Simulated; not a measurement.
# Li2Pt, HSE06 with spin-orbit coupling: a self-consistent calculation at fixed positions

Program: an electronic-structure code (development build), plane waves with its own PAW datasets. The cell matches entry 1538005 of the Crystallography Open Database, at 1.018 times its volume per atom.

## Input

Lengths are in Å, energies in eV and positions fractional. Keys for the starting density, mixing and convergence are left out.

```yaml
crystal:
  lattice:
    - [4.225191, 0.0, 0.0]
    - [-2.112595, 3.659126, 0.0]
    - [0.0, 0.0, 2.670924]
  atoms:
    - { symbol: Li, position: [0.3333, 0.6667, 0.5] }
    - { symbol: Li, position: [0.6666, 0.3333, 0.5] }
    - { symbol: Pt, position: [0.0, 0.0, 0.0] }
kpoints:
  mp_grid: { grid: [3, 3, 4], shift: [0, 0, 0] }
magnetization:
  noncollinear: true
  spin_orbit: true
scf:
  occupations: { method: fermi_dirac }
hamiltonian:
  pseudopotentials: { kind: paw_fr }
  xc: hse06
basis:
  ecutwfc: 420
```

## Result

The hybrid ran on the mesh above. Its free energy and density were then corrected to a 5×5×7 mesh, by adding the change that a PBE run showed between the two meshes.

- Free energy: -12948.1353 eV per cell, -4316.0451 eV per atom (its zero depends on the PAW datasets)
- Valence electrons: 24
- k-points at the start of the run: 12
- Spin: spinor wavefunctions, with every site's spin moment under 0.01 μB

Electrons near each atom are the smooth valence density's integral over a sphere (radii in Å: Li 1.40, Pt 1.40). The spheres may overlap, only waves up to 11 Å⁻¹ are summed, and the values aren't ionic charges.

| Atom | Electrons |
|---|---|
| Li 1 | 2.91 |
| Li 2 | 2.91 |
| Pt 3 | 17.01 |

Long-wave Fourier components of the smooth valence density, as its integral over the cell times exp(-iG·r), in electrons:

| h k l | d, Å | Re | Im |
|---|---|---|---|
| 0 1 0 | 3.659 | 10.7 | 0.00 |
| 1 -1 0 | 3.659 | 10.7 | 0.00 |
| 1 0 0 | 3.659 | 10.7 | 0.00 |
| 0 0 1 | 2.671 | 6.13 | 0.00 |
| 0 1 1 | 2.157 | 8.77 | 0.00 |
| 0 1 -1 | 2.157 | 8.77 | 0.00 |
| 1 0 1 | 2.157 | 8.77 | 0.00 |
| 1 0 -1 | 2.157 | 8.77 | 0.00 |
| 1 -1 1 | 2.157 | 8.77 | 0.00 |
| 1 -1 -1 | 2.157 | 8.77 | 0.00 |
| 1 1 0 | 2.113 | 9.98 | 0.00 |
| 1 -2 0 | 2.113 | 9.98 | 0.00 |
| 2 -1 0 | 2.113 | 9.98 | 0.00 |
| 0 2 0 | 1.830 | 3.88 | 0.00 |

This state isn't known to be the ground state.
